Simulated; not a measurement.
# Sn2Se4N4C4, PBE: a self-consistent calculation at fixed positions

Program: an electronic-structure code (development build), plane waves with its own PAW datasets. The cell is a known structure type with other elements put in, at an estimated volume. It was generated, and needn't be a real material.

## Input

Lengths are in Å, energies in eV and positions fractional. Keys for the starting density, mixing and convergence are left out.

```yaml
crystal:
  lattice:
    - [4.887581, 3.320452, 0.0]
    - [4.887581, -3.320452, 0.0]
    - [0.397319, 0.0, -8.320176]
  atoms:
    - { symbol: Sn, position: [0.8898, 0.1102, 0.75] }
    - { symbol: Sn, position: [0.1102, 0.8898, 0.25] }
    - { symbol: Se, position: [0.76802, 0.64754, 0.67098] }
    - { symbol: Se, position: [0.35246, 0.23198, 0.82902] }
    - { symbol: Se, position: [0.23198, 0.35246, 0.32902] }
    - { symbol: Se, position: [0.64754, 0.76802, 0.17098] }
    - { symbol: "N", position: [0.2837, 0.8299, 0.5536] }
    - { symbol: "N", position: [0.1701, 0.7163, 0.9464] }
    - { symbol: "N", position: [0.7163, 0.1701, 0.4464] }
    - { symbol: "N", position: [0.8299, 0.2837, 0.0536] }
    - { symbol: C, position: [0.4852, 0.752, 0.6012] }
    - { symbol: C, position: [0.248, 0.5148, 0.8988] }
    - { symbol: C, position: [0.5148, 0.248, 0.3988] }
    - { symbol: C, position: [0.752, 0.4852, 0.1012] }
kpoints:
  mp_grid: { grid: [4, 4, 2], shift: [0.0, 0.0, 0.0] }
magnetization:
  spin_polarized: false
scf:
  occupations: { method: fermi_dirac }
  lower_state_search: "off"
hamiltonian:
  pseudopotentials: { kind: paw }
  xc: pbe
basis:
  ecutwfc: 420
```

## Result

- Free energy: -36459.2477 eV per cell, -2604.2320 eV per atom (its zero depends on the PAW datasets)
- Energy extrapolated to zero smearing: -36459.2477 eV per cell
- Valence electrons: 128
- k-points at the start of the run: 14
- Spin: not polarised

Electrons near each atom are the smooth valence density's integral over a sphere (radii in Å: Sn 1.40, Se 1.40, N 1.02, C 1.06). The spheres may overlap, only waves up to 11 Å⁻¹ are summed, and the values aren't ionic charges.

| Atom | Electrons |
|---|---|
| Sn 1 | 11.89 |
| Sn 2 | 11.89 |
| Se 3 | 15.50 |
| Se 4 | 15.50 |
| Se 5 | 15.50 |
| Se 6 | 15.50 |
| N 7 | 5.26 |
| N 8 | 5.26 |
| N 9 | 5.26 |
| N 10 | 5.26 |
| C 11 | 4.88 |
| C 12 | 4.88 |
| C 13 | 4.88 |
| C 14 | 4.88 |

Long-wave Fourier components of the smooth valence density, as its integral over the cell times exp(-iG·r), in electrons:

| h k l | d, Å | Re | Im |
|---|---|---|---|
| 0 1 0 | 5.491 | -0.19 | 0.00 |
| 1 0 0 | 5.491 | -0.19 | 0.00 |
| 1 1 0 | 4.882 | -10.9 | 0.00 |
| 0 1 1 | 4.641 | 7.50 | 0.00 |
| 1 0 1 | 4.641 | -7.50 | 0.00 |
| 0 1 -1 | 4.527 | -10.2 | 0.00 |
| 1 0 -1 | 4.527 | 10.2 | 0.00 |
| 0 0 2 | 4.160 | -31.7 | 0.00 |
| 0 1 2 | 3.360 | 31.5 | 0.00 |
| 1 0 2 | 3.360 | 31.5 | 0.00 |
| 1 -1 0 | 3.321 | 22.0 | 0.00 |
| 0 1 -2 | 3.274 | -45.1 | 0.00 |
| 1 0 -2 | 3.274 | -45.1 | 0.00 |
| 1 1 2 | 3.244 | -21.3 | 0.00 |

This state isn't known to be the ground state.
